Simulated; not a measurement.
# As4Ce2, PBE: a self-consistent calculation at fixed positions

Program: an electronic-structure code (development build), plane waves with its own PAW datasets. The cell is a known structure type with other elements put in, at an estimated volume. It was generated, and needn't be a real material.

## Input

Lengths are in Å, energies in eV and positions fractional. Keys for the starting density, mixing and convergence are left out.

```yaml
crystal:
  lattice:
    - [0.0, 3.55266823, 0.0]
    - [4.80851378, -1.77633361, 0.0]
    - [-0.71956202, 1.77633361, -7.23602668]
  atoms:
    - { symbol: As, position: [0.6017, 0.8029, 0.5995] }
    - { symbol: As, position: [0.3983, 0.1971, 0.4005] }
    - { symbol: As, position: [0.1437, 0.2586, 0.9712] }
    - { symbol: As, position: [0.8563, 0.7414, 0.0288] }
    - { symbol: Ce, position: [0.8426, 0.3894, 0.7042] }
    - { symbol: Ce, position: [0.1574, 0.6106, 0.2958] }
kpoints:
  mp_grid: { grid: [6, 4, 3], shift: [0.0, 0.0, 0.0] }
magnetization:
  spin_polarized: false
scf:
  occupations: { method: fermi_dirac }
hamiltonian:
  pseudopotentials: { kind: paw }
  xc: pbe
basis:
  ecutwfc: 420
```

## Result

- Free energy: -32577.5981 eV per cell, -5429.5997 eV per atom (its zero depends on the PAW datasets)
- Energy extrapolated to zero smearing: -32577.4887 eV per cell
- Valence electrons: 84
- k-points at the start of the run: 38
- Spin: not polarised

Electrons near each atom are the smooth valence density's integral over a sphere (radii in Å: As 1.40, Ce 1.40). The spheres may overlap, only waves up to 11 Å⁻¹ are summed, and the values aren't ionic charges.

| Atom | Electrons |
|---|---|
| As 1 | 14.22 |
| As 2 | 14.22 |
| As 3 | 14.18 |
| As 4 | 14.18 |
| Ce 5 | 9.66 |
| Ce 6 | 9.66 |

Long-wave Fourier components of the smooth valence density, as its integral over the cell times exp(-iG·r), in electrons:

| h k l | d, Å | Re | Im |
|---|---|---|---|
| 0 0 1 | 7.236 | -0.92 | 0.00 |
| 0 1 0 | 4.785 | -5.42 | 0.00 |
| 0 1 -1 | 4.186 | -4.26 | 0.00 |
| 0 1 1 | 3.821 | -5.26 | 0.00 |
| 0 0 2 | 3.618 | 17.9 | 0.00 |
| 1 -1 1 | 3.270 | 1.80 | 0.00 |
| 1 0 0 | 3.270 | 1.79 | 0.00 |
| 1 0 1 | 3.222 | 12.3 | 0.00 |
| 1 -1 0 | 3.222 | 12.3 | 0.00 |
| 0 1 -2 | 3.034 | -15.2 | 0.00 |
| 1 0 -1 | 2.786 | 33.1 | 0.00 |
| 1 -1 2 | 2.786 | 33.1 | 0.00 |
| 0 1 2 | 2.758 | 27.0 | 0.00 |
| 1 0 2 | 2.698 | 21.7 | 0.00 |

This state isn't known to be the ground state.
